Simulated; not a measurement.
# Sn4Cd4P8, a composed functional: a self-consistent calculation at fixed positions

Program: an electronic-structure code (development build), plane waves with its own PAW datasets. The cell is a slab in vacuum. It was generated, and needn't be a real material.

## Input

Lengths are in Å, energies in eV and positions fractional. Keys for the starting density, mixing and convergence are left out.

```yaml
crystal:
  lattice:
    - [6.997999, 0.0, 0.0]
    - [-1.719737, 6.817573, 0.0]
    - [0.0, 0.0, 23.65449484]
  atoms:
    - { symbol: Sn, position: [0.652701, 0.634613, 0.36020882] }
    - { symbol: Sn, position: [0.120517, 0.104475, 0.540682] }
    - { symbol: Sn, position: [0.103649, 0.6067, 0.46116669] }
    - { symbol: Sn, position: [0.604751, 0.117651, 0.63162587] }
    - { symbol: Cd, position: [0.119128, 0.118274, 0.36077031] }
    - { symbol: Cd, position: [0.632459, 0.611442, 0.53884613] }
    - { symbol: Cd, position: [0.635991, 0.106557, 0.45926033] }
    - { symbol: Cd, position: [0.096072, 0.586864, 0.62560321] }
    - { symbol: P, position: [0.253904, 0.511465, 0.3663308] }
    - { symbol: P, position: [0.759026, 0.008177, 0.55670105] }
    - { symbol: P, position: [0.240026, 0.990348, 0.45711928] }
    - { symbol: P, position: [0.710263, 0.489175, 0.64066026] }
    - { symbol: P, position: [0.72478, 0.958322, 0.35933974] }
    - { symbol: P, position: [0.207171, 0.467656, 0.54383391] }
    - { symbol: P, position: [0.763792, 0.526815, 0.44868803] }
    - { symbol: P, position: [0.23698, 0.997593, 0.63502688] }
kpoints:
  mp_grid: { grid: [3, 3, 1], shift: [0.5, 0.0, 0.0] }
magnetization:
  spin_polarized: false
scf:
  occupations: { method: fermi_dirac, width: 0.0158 }
  lower_state_search: "off"
hamiltonian:
  pseudopotentials: { kind: paw }
  xc:
    exchange: { pbe: { weight: 1.0, kappa: 0.617, mu: 0.1081 } }
    correlation: lyp
efield:
  axis: 3
  dipole_correction: true
basis:
  ecutwfc: 420
```

## Result

- Free energy: -62186.0255 eV per cell, -3886.6266 eV per atom (its zero depends on the PAW datasets)
- Energy extrapolated to zero smearing: -62186.0255 eV per cell
- Valence electrons: 176
- k-points at the start of the run: 5
- Spin: not polarised

Electrons near each atom are the smooth valence density's integral over a sphere (radii in Å: Sn 1.40, Cd 1.40, P 1.39). The spheres may overlap, only waves up to 11 Å⁻¹ are summed, and the values aren't ionic charges.

| Atom | Electrons |
|---|---|
| Sn 1 | 12.45 |
| Sn 2 | 12.48 |
| Sn 3 | 12.48 |
| Sn 4 | 12.36 |
| Cd 5 | 18.63 |
| Cd 6 | 18.74 |
| Cd 7 | 18.68 |
| Cd 8 | 18.78 |
| P 9 | 4.20 |
| P 10 | 4.62 |
| P 11 | 4.51 |
| P 12 | 4.24 |
| P 13 | 4.50 |
| P 14 | 4.71 |
| P 15 | 4.68 |
| P 16 | 4.31 |

Long-wave Fourier components of the smooth valence density, as the integral over the cell of the density times exp(-iG·r), in electrons:

| h k l | d, Å | Re | Im |
|---|---|---|---|
| 0 0 1 | 23.654 | -142 | -1.47 |
| 0 0 2 | 11.827 | 62.6 | -0.63 |
| 0 0 3 | 7.885 | 9.13 | 5.45 |
| 0 1 0 | 6.818 | -0.82 | -0.33 |
| 1 0 0 | 6.785 | 6.50 | 6.15 |
| 0 1 1 | 6.551 | -2.15 | -10.6 |
| 0 1 -1 | 6.551 | 4.34 | 10.1 |
| 1 0 1 | 6.522 | -2.99 | -7.92 |
| 1 0 -1 | 6.522 | -4.03 | -5.76 |
| 0 0 4 | 5.914 | -34.6 | -8.17 |
| 0 1 2 | 5.907 | 4.29 | 16.5 |
| 0 1 -2 | 5.907 | -7.16 | -13.5 |
| 1 0 2 | 5.886 | -4.94 | 9.12 |
| 1 0 -2 | 5.886 | -2.29 | 8.13 |

This state isn't known to be the ground state.
